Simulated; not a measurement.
# Fe2Br6, PBEsol: a self-consistent calculation at fixed positions

Program: an electronic-structure code (development build), plane waves with its own PAW datasets. The cell is a known structure type with other elements put in, at an estimated volume. It was generated, and needn't be a real material.

## Input

Lengths are in Å, energies in eV and positions fractional. Keys for the starting density, mixing and convergence are left out.

```yaml
crystal:
  lattice:
    - [0.0, -3.433162, 5.118815]
    - [2.716394, -2.099475, -5.118815]
    - [6.992503, 0.0, 0.0]
  atoms:
    - { symbol: Fe, position: [0.6667, 0.3334, 0.9999] }
    - { symbol: Fe, position: [0.3333, 0.6666, 0.0001] }
    - { symbol: Br, position: [0.59, 0.513, 0.231] }
    - { symbol: Br, position: [0.256, 0.846, 0.231] }
    - { symbol: Br, position: [0.923, 0.179, 0.231] }
    - { symbol: Br, position: [0.41, 0.487, 0.769] }
    - { symbol: Br, position: [0.744, 0.154, 0.769] }
    - { symbol: Br, position: [0.077, 0.821, 0.769] }
kpoints:
  mp_grid: { grid: [4, 4, 3], shift: [0.0, 0.0, 0.5] }
magnetization:
  spin_polarized: false
scf:
  occupations: { method: cold, width: 0.0308 }
  lower_state_search: "off"
hamiltonian:
  pseudopotentials: { kind: paw }
  xc: pbesol
basis:
  ecutwfc: 420
```

## Result

- Free energy: -25318.5350 eV per cell, -3164.8169 eV per atom (its zero depends on the PAW datasets)
- Energy extrapolated to zero smearing: -25318.5344 eV per cell
- Valence electrons: 74
- k-points at the start of the run: 26
- Spin: not polarised

Electrons near each atom are the smooth valence density's integral over a sphere (radii in Å: Fe 1.40, Br 1.40). The spheres may overlap, only waves up to 11 Å⁻¹ are summed, and the values aren't ionic charges.

| Atom | Electrons |
|---|---|
| Fe 1 | 15.60 |
| Fe 2 | 15.60 |
| Br 3 | 6.03 |
| Br 4 | 6.03 |
| Br 5 | 6.03 |
| Br 6 | 6.03 |
| Br 7 | 6.03 |
| Br 8 | 6.03 |

Long-wave Fourier components of the smooth valence density, as its integral over the cell times exp(-iG·r), in electrons:

| h k l | d, Å | Re | Im |
|---|---|---|---|
| 0 0 1 | 6.019 | 33.0 | 0.00 |
| 0 1 1 | 5.119 | -13.9 | 0.00 |
| 1 0 0 | 5.119 | -13.9 | 0.00 |
| 1 -1 0 | 5.119 | -13.9 | 0.00 |
| 0 1 0 | 4.595 | -13.5 | 0.00 |
| 1 -1 -1 | 4.595 | -13.5 | 0.00 |
| 1 0 1 | 4.595 | -13.5 | 0.00 |
| 1 0 -1 | 3.447 | -12.1 | 0.00 |
| 1 -1 1 | 3.447 | -12.1 | 0.00 |
| 0 1 2 | 3.447 | -12.1 | 0.00 |
| 1 1 1 | 3.082 | 14.3 | 0.00 |
| 1 -2 -1 | 3.082 | 14.3 | 0.00 |
| 2 -1 0 | 3.082 | 14.3 | 0.00 |
| 0 0 2 | 3.010 | 6.42 | 0.00 |

This state isn't known to be the ground state.
